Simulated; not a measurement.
# Ge2Ti6, a composed functional: a self-consistent calculation at fixed positions

Program: an electronic-structure code (development build), plane waves with its own PAW datasets. The cell is a known structure type with other elements put in, then strained and with its atoms displaced. It was generated, and needn't be a real material.

## Input

Lengths are in Å, energies in eV and positions fractional. Keys for the starting density, mixing and convergence are left out.

```yaml
crystal:
  lattice:
    - [5.019257, 0.011211, 0.086847]
    - [0.011211, 5.12551, 0.06945]
    - [0.086847, 0.06945, 5.0059]
  atoms:
    - { symbol: Ge, position: [0.983641, 0.009702, 0.994381] }
    - { symbol: Ge, position: [0.499656, 0.505456, 0.520551] }
    - { symbol: Ti, position: [0.255977, 0.992939, 0.469835] }
    - { symbol: Ti, position: [0.509362, 0.739952, 0.954479] }
    - { symbol: Ti, position: [0.734895, 0.020409, 0.497442] }
    - { symbol: Ti, position: [0.499437, 0.267849, 0.950639] }
    - { symbol: Ti, position: [0.0097, 0.512988, 0.751106] }
    - { symbol: Ti, position: [0.997926, 0.474837, 0.244363] }
kpoints:
  mp_grid: { grid: [4, 4, 4], shift: [0.5, 0.5, 0.0] }
magnetization:
  spin_polarized: false
scf:
  occupations: { method: fermi_dirac, width: 0.0254 }
  lower_state_search: "off"
hamiltonian:
  pseudopotentials: { kind: paw }
  xc:
    exchange: { pbe: { weight: 1.0, kappa: 0.794, mu: 0.2591 } }
    correlation: pbe
basis:
  ecutwfc: 420
```

## Result

- Free energy: -23693.7714 eV per cell, -2961.7214 eV per atom (its zero depends on the PAW datasets)
- Energy extrapolated to zero smearing: -23693.7599 eV per cell
- Valence electrons: 100
- k-points at the start of the run: 32
- Spin: not polarised

Electrons near each atom are the smooth valence density's integral over a sphere (radii in Å: Ge 1.40, Ti 1.40). The spheres may overlap, only waves up to 11 Å⁻¹ are summed, and the values aren't ionic charges.

| Atom | Electrons |
|---|---|
| Ge 1 | 13.20 |
| Ge 2 | 13.35 |
| Ti 3 | 11.02 |
| Ti 4 | 11.12 |
| Ti 5 | 11.08 |
| Ti 6 | 11.16 |
| Ti 7 | 11.10 |
| Ti 8 | 11.02 |

Long-wave Fourier components of the smooth valence density, as its integral over the cell times exp(-iG·r), in electrons:

| h k l | d, Å | Re | Im |
|---|---|---|---|
| 0 1 0 | 5.124 | -1.70 | -1.88 |
| 1 0 0 | 5.017 | -1.39 | 1.26 |
| 0 0 1 | 5.002 | -0.17 | 5.82 |
| 0 1 1 | 3.629 | 1.08 | -3.55 |
| 1 0 1 | 3.605 | 5.67 | -4.47 |
| 1 1 0 | 3.591 | 6.07 | -0.16 |
| 1 -1 0 | 3.578 | 3.97 | 3.00 |
| 0 1 -1 | 3.531 | 4.71 | 2.98 |
| 1 0 -1 | 3.483 | 7.60 | 7.24 |
| 1 1 1 | 2.980 | -3.43 | 2.24 |
| 1 -1 1 | 2.918 | 3.47 | 3.43 |
| 1 -1 -1 | 2.903 | 3.41 | -0.81 |
| 1 1 -1 | 2.859 | 3.80 | -1.29 |
| 0 2 0 | 2.562 | 30.0 | -1.18 |

This state isn't known to be the ground state.
